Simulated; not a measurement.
# MgCd, r2SCAN: a self-consistent calculation at fixed positions

Program: an electronic-structure code (development build), plane waves with its own PAW datasets. The cell is a known structure type with other elements put in, then strained and with its atoms displaced. It was generated, and needn't be a real material.

## Input

Lengths are in Å, energies in eV and positions fractional. Keys for the starting density, mixing and convergence are left out.

```yaml
crystal:
  lattice:
    - [3.364061, 0.129058, 0.017637]
    - [0.129058, 3.410941, -0.015424]
    - [0.017637, -0.015424, 3.375095]
  atoms:
    - { symbol: Mg, position: [0.955891, 0.98297, 0.950468] }
    - { symbol: Cd, position: [0.445088, 0.559974, 0.556907] }
kpoints:
  mp_grid: { grid: [5, 5, 5], shift: [0.5, 0.5, 0.0] }
magnetization:
  spin_polarized: false
scf:
  occupations: { method: fermi_dirac }
  lower_state_search: "off"
hamiltonian:
  pseudopotentials: { kind: paw }
  xc: r2scan
basis:
  ecutwfc: 500
```

## Result

- Free energy: -10194.3235 eV per cell, -5097.1617 eV per atom (its zero depends on the PAW datasets)
- Energy extrapolated to zero smearing: -10194.3174 eV per cell
- Valence electrons: 30
- k-points at the start of the run: 63
- Spin: not polarised

Electrons near each atom are the smooth valence density's integral over a sphere (radii in Å: Mg 1.40, Cd 1.40). The spheres may overlap, only waves up to 11 Å⁻¹ are summed, and the values aren't ionic charges.

| Atom | Electrons |
|---|---|
| Mg 1 | 9.05 |
| Cd 2 | 18.91 |

Long-wave Fourier components of the smooth valence density, as the integral over the cell of the density times exp(-iG·r), in electrons:

| h k l | d, Å | Re | Im |
|---|---|---|---|
| 0 1 0 | 3.403 | -6.12 | 6.19 |
| 0 0 1 | 3.375 | -6.48 | 7.40 |
| 1 0 0 | 3.357 | -6.46 | -2.87 |
| 1 1 0 | 2.486 | 17.5 | 2.05 |
| 0 1 -1 | 2.408 | 17.4 | -1.51 |
| 1 0 1 | 2.393 | 16.4 | 3.37 |
| 0 1 1 | 2.385 | 14.0 | -4.89 |
| 1 0 -1 | 2.367 | 14.7 | 6.92 |
| 1 -1 0 | 2.304 | 14.2 | 8.15 |
| 1 1 1 | 2.003 | -4.08 | 7.21 |
| 1 1 -1 | 2.001 | -2.96 | -2.53 |
| 1 -1 1 | 1.915 | -3.15 | -0.51 |
| 1 -1 -1 | 1.890 | 1.48 | -8.31 |
| 0 2 0 | 1.702 | 10.4 | -3.93 |

This state isn't known to be the ground state.
